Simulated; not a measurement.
# Ag, r2SCAN: a self-consistent calculation at fixed positions

Program: an electronic-structure code (development build), plane waves with its own PAW datasets. The cell matches entry 9013053 of the Crystallography Open Database, at 1.029 times its volume per atom.

## Input

Lengths are in Å, energies in eV and positions fractional. Keys for the starting density, mixing and convergence are left out.

```yaml
crystal:
  lattice:
    - [0.0, 2.10584658, 2.10584658]
    - [2.10584658, 0.0, 2.10584658]
    - [2.10584658, 2.10584658, 0.0]
  atoms:
    - { symbol: Ag, position: [0.0, 0.0, 0.0] }
kpoints:
  mp_grid: { grid: [7, 7, 7], shift: [0.0, 0.0, 0.0] }
magnetization:
  spin_polarized: false
scf:
  occupations: { method: methfessel_paxton, width: 0.0293 }
  lower_state_search: "off"
hamiltonian:
  pseudopotentials: { kind: paw }
  xc: r2scan
basis:
  ecutwfc: 500
```

## Result

- Free energy: -7603.9621 eV per cell, -7603.9621 eV per atom (its zero depends on the PAW datasets)
- Energy extrapolated to zero smearing: -7603.9620 eV per cell
- Valence electrons: 19
- k-points at the start of the run: 20
- Spin: not polarised

Electrons near each atom are the smooth valence density's integral over a sphere (radii in Å: Ag 1.40). The spheres may overlap, only waves up to 11 Å⁻¹ are summed, and the values aren't ionic charges.

| Atom | Electrons |
|---|---|
| Ag 1 | 18.03 |

Long-wave Fourier components of the smooth valence density, as its integral over the cell times exp(-iG·r), in electrons:

| h k l | d, Å | Re | Im |
|---|---|---|---|
| 0 0 1 | 2.432 | 10.5 | 0.00 |
| 0 1 0 | 2.432 | 10.5 | 0.00 |
| 1 0 0 | 2.432 | 10.5 | 0.00 |
| 1 1 1 | 2.432 | 10.5 | 0.00 |
| 0 1 1 | 2.106 | 8.97 | 0.00 |
| 1 0 1 | 2.106 | 8.97 | 0.00 |
| 1 1 0 | 2.106 | 8.97 | 0.00 |
| 0 1 -1 | 1.489 | 4.98 | 0.00 |
| 1 0 -1 | 1.489 | 4.98 | 0.00 |
| 1 1 2 | 1.489 | 4.98 | 0.00 |
| 1 2 1 | 1.489 | 4.98 | 0.00 |
| 1 -1 0 | 1.489 | 4.98 | 0.00 |
| 2 1 1 | 1.489 | 4.98 | 0.00 |
| 0 1 2 | 1.270 | 3.24 | 0.00 |

This state isn't known to be the ground state.
